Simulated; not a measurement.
# Ti2O2, r2SCAN: a self-consistent calculation at fixed positions

Program: an electronic-structure code (development build), plane waves with its own PAW datasets. The cell is a slab in vacuum. It was generated, and needn't be a real material.

## Input

Lengths are in Å, energies in eV and positions fractional. Keys for the starting density, mixing and convergence are left out.

```yaml
crystal:
  lattice:
    - [2.984648, 0.0, 0.0]
    - [1.494299, -2.582305, 0.0]
    - [0.0, 0.0, 16.245093]
  atoms:
    - { symbol: Ti, position: [0.080809, 0.088605, 0.047285], spin: 1.0 }
    - { symbol: Ti, position: [0.387865, 0.422315, 0.187543], spin: 1.0 }
    - { symbol: O, position: [0.770791, 0.756928, 0.111099], spin: 0.0 }
    - { symbol: O, position: [0.087475, 0.103048, 0.266186], spin: 0.0 }
kpoints:
  mp_grid: { grid: [7, 7, 1], shift: [0.0, 0.0, 0.0] }
magnetization:
  spin_polarized: true
scf:
  occupations: { method: fermi_dirac }
hamiltonian:
  pseudopotentials: { kind: paw }
  xc: r2scan
basis:
  ecutwfc: 500
```

## Result

- Free energy: -6148.3433 eV per cell, -1537.0858 eV per atom (its zero depends on the PAW datasets)
- Energy extrapolated to zero smearing: -6148.3092 eV per cell
- Valence electrons: 36
- k-points at the start of the run: 25
- Spin: collinear
- Total spin moment of the cell: about -0.2 μB

Electrons near each atom are the smooth valence density's integral over a sphere (radii in Å: Ti 1.40, O 0.95). The spheres may overlap, only waves up to 11 Å⁻¹ are summed, and the values aren't ionic charges. The spin moments are the program's own, from other spheres that don't overlap.

| Atom | Electrons | Spin moment, μB |
|---|---|---|
| Ti 1 | 11.38 | -0.12 |
| Ti 2 | 11.35 | 0.07 |
| O 3 | 5.90 | 0.00 |
| O 4 | 5.55 | 0.00 |

Long-wave Fourier components of the smooth valence density, as its integral over the cell times exp(-iG·r), in electrons:

| h k l | d, Å | Re | Im |
|---|---|---|---|
| 0 0 1 | 16.245 | 19.6 | -24.0 |
| 0 0 2 | 8.123 | -3.30 | -18.3 |
| 0 0 3 | 5.415 | -3.85 | -3.47 |
| 0 0 4 | 4.061 | 3.24 | -3.30 |
| 0 0 5 | 3.249 | 1.14 | -7.32 |
| 0 0 6 | 2.708 | -2.16 | -5.46 |
| 1 1 0 | 2.585 | 2.98 | -2.59 |
| 1 0 0 | 2.583 | 4.55 | -5.38 |
| 0 1 0 | 2.582 | 3.05 | -4.79 |
| 1 1 1 | 2.553 | 1.27 | -4.04 |
| 1 1 -1 | 2.553 | 0.16 | -0.07 |
| 1 0 1 | 2.551 | -0.84 | -2.20 |
| 1 0 -1 | 2.551 | 7.64 | -0.43 |
| 0 1 1 | 2.550 | -0.85 | -0.77 |

This state isn't known to be the ground state.
